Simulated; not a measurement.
# Tm2Tl2, PBE: a self-consistent calculation at fixed positions

Program: an electronic-structure code (development build), plane waves with its own PAW datasets. The cell is a known structure type with other elements put in, at an estimated volume. It was generated, and needn't be a real material.

## Input

Lengths are in Å, energies in eV and positions fractional. Keys for the starting density, mixing and convergence are left out.

```yaml
crystal:
  lattice:
    - [4.90694316, 0.0, 0.0]
    - [0.0, 4.90694316, 0.0]
    - [0.0, 0.0, 4.1937523]
  atoms:
    - { symbol: Tm, position: [0.5, 0.5, 0.0], spin: 1.77 }
    - { symbol: Tl, position: [0.0, 0.5, 0.5] }
    - { symbol: Tl, position: [0.5, 0.0, 0.5] }
    - { symbol: Tm, position: [0.0, 0.0, 0.0], spin: 1.77 }
kpoints:
  mp_grid: { grid: [4, 4, 4], shift: [0.5, 0.5, 0.5] }
magnetization:
  spin_polarized: true
scf:
  occupations: { method: fermi_dirac }
hamiltonian:
  pseudopotentials: { kind: paw }
  xc: pbe
basis:
  ecutwfc: 420
```

## Result

- Free energy: -48712.9164 eV per cell, -12178.2291 eV per atom (its zero depends on the PAW datasets)
- Energy extrapolated to zero smearing: -48712.6660 eV per cell
- Valence electrons: 72
- k-points at the start of the run: 32 (the crystal's symmetry wasn't imposed)
- Spin: collinear
- Total spin moment of the cell: about 2.7 μB

Electrons near each atom are the smooth valence density's integral over a sphere (radii in Å: Tm 1.40, Tl 1.40). The spheres may overlap, only waves up to 11 Å⁻¹ are summed, and the values aren't ionic charges. The spin moments are the program's own, from other spheres that don't overlap.

| Atom | Electrons | Spin moment, μB |
|---|---|---|
| Tm 1 | 20.86 | 1.31 |
| Tl 2 | 11.48 | 0.01 |
| Tl 3 | 11.48 | 0.01 |
| Tm 4 | 20.86 | 1.31 |

Long-wave Fourier components of the smooth valence density, as the integral over the cell of the density times exp(-iG·r), in electrons:

| h k l | d, Å | Re | Im |
|---|---|---|---|
| 0 0 1 | 4.194 | 18.4 | 0.00 |
| 1 1 0 | 3.470 | 17.9 | 0.00 |
| 1 -1 0 | 3.470 | 17.9 | 0.00 |
| 1 1 1 | 2.673 | 41.3 | 0.00 |
| 1 1 -1 | 2.673 | 41.3 | 0.00 |
| 1 -1 1 | 2.673 | 41.3 | 0.00 |
| 1 -1 -1 | 2.673 | 41.3 | 0.00 |
| 0 2 0 | 2.454 | 38.4 | 0.00 |
| 2 0 0 | 2.454 | 38.4 | 0.00 |
| 0 2 1 | 2.118 | 16.4 | 0.00 |
| 0 2 -1 | 2.118 | 16.4 | 0.00 |
| 2 0 1 | 2.118 | 16.4 | 0.00 |
| 2 0 -1 | 2.118 | 16.4 | 0.00 |
| 0 0 2 | 2.097 | 32.5 | 0.00 |

This state isn't known to be the ground state. An open f shell has many self-consistent states, and a run often ends in a higher one.
